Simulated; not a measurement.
# O6H6PtNa2, a composed functional: a self-consistent calculation at fixed positions

Program: an electronic-structure code (development build), plane waves with its own PAW datasets. The cell is a crystal's, with a point defect. It was generated, and needn't be a real material.

## Input

Lengths are in Å, energies in eV and positions fractional. Keys for the starting density, mixing and convergence are left out.

```yaml
crystal:
  lattice:
    - [2.735648, 4.947127, 0.004859]
    - [-2.834711, 5.004322, -0.044857]
    - [0.040542, -0.018832, 4.583667]
  atoms:
    - { symbol: O, position: [0.299457, 0.723549, 0.253271] }
    - { symbol: O, position: [0.972136, 0.302309, 0.265509] }
    - { symbol: O, position: [0.731928, 0.980532, 0.248601] }
    - { symbol: H, position: [0.715225, 0.266505, 0.750913] }
    - { symbol: O, position: [0.024198, 0.696799, 0.742335] }
    - { symbol: O, position: [0.284791, 0.024782, 0.758249] }
    - { symbol: Pt, position: [0.99087, 0.010662, 0.00383] }
    - { symbol: Na, position: [0.325461, 0.334136, 0.003349] }
    - { symbol: Na, position: [0.657534, 0.664872, 0.002732] }
    - { symbol: H, position: [0.335268, 0.814872, 0.396509] }
    - { symbol: H, position: [0.848936, 0.346885, 0.397628] }
    - { symbol: H, position: [0.797196, 0.851079, 0.404047] }
    - { symbol: H, position: [0.661913, 0.187671, 0.592679] }
    - { symbol: O, position: [0.149477, 0.658004, 0.610617] }
    - { symbol: H, position: [0.188529, 0.155081, 0.608546] }
kpoints:
  mp_grid: { grid: [4, 4, 4], shift: [0.0, 0.5, 0.0] }
magnetization:
  spin_polarized: false
scf:
  occupations: { method: fermi_dirac }
  lower_state_search: "off"
hamiltonian:
  pseudopotentials: { kind: paw }
  xc: { exchange: r2scan, correlation: pbesol }
total_charge: -1
basis:
  ecutwfc: 500
```

## Result

- Free energy: -19017.5337 eV per cell, -1267.8356 eV per atom (its zero depends on the PAW datasets)
- Energy extrapolated to zero smearing: -19017.4612 eV per cell
- Valence electrons: 79
- k-points at the start of the run: 32
- Spin: not polarised

Electrons near each atom are the smooth valence density's integral over a sphere (radii in Å: O 0.95, H 0.66, Pt 1.40, Na 1.40). The spheres may overlap, only waves up to 11 Å⁻¹ are summed, and the values aren't ionic charges.

| Atom | Electrons |
|---|---|
| O 1 | 6.04 |
| O 2 | 6.08 |
| O 3 | 5.99 |
| H 4 | 0.71 |
| O 5 | 7.81 |
| O 6 | 5.96 |
| Pt 7 | 17.76 |
| Na 8 | 8.49 |
| Na 9 | 8.56 |
| H 10 | 1.21 |
| H 11 | 1.44 |
| H 12 | 1.09 |
| H 13 | 0.67 |
| O 14 | 7.77 |
| H 15 | 1.11 |

Long-wave Fourier components of the smooth valence density, as its integral over the cell times exp(-iG·r), in electrons:

| h k l | d, Å | Re | Im |
|---|---|---|---|
| 1 1 0 | 4.975 | 10.6 | 3.02 |
| 0 1 0 | 4.902 | 11.3 | 6.76 |
| 1 0 0 | 4.818 | 16.7 | -7.24 |
| 0 0 1 | 4.583 | 22.0 | -2.59 |
| 1 1 -1 | 3.384 | 7.50 | 0.53 |
| 0 1 -1 | 3.381 | 10.2 | -2.58 |
| 1 1 1 | 3.358 | -0.60 | -7.48 |
| 1 0 1 | 3.340 | 10.4 | 4.70 |
| 0 1 1 | 3.316 | 3.16 | -3.60 |
| 1 0 -1 | 3.302 | -6.00 | 0.72 |
| 1 2 0 | 2.875 | 7.50 | 3.19 |
| 2 1 0 | 2.825 | 15.6 | 0.12 |
| 1 -1 0 | 2.784 | 9.30 | 3.80 |
| 2 2 0 | 2.487 | -10.2 | 1.22 |

This state isn't known to be the ground state.
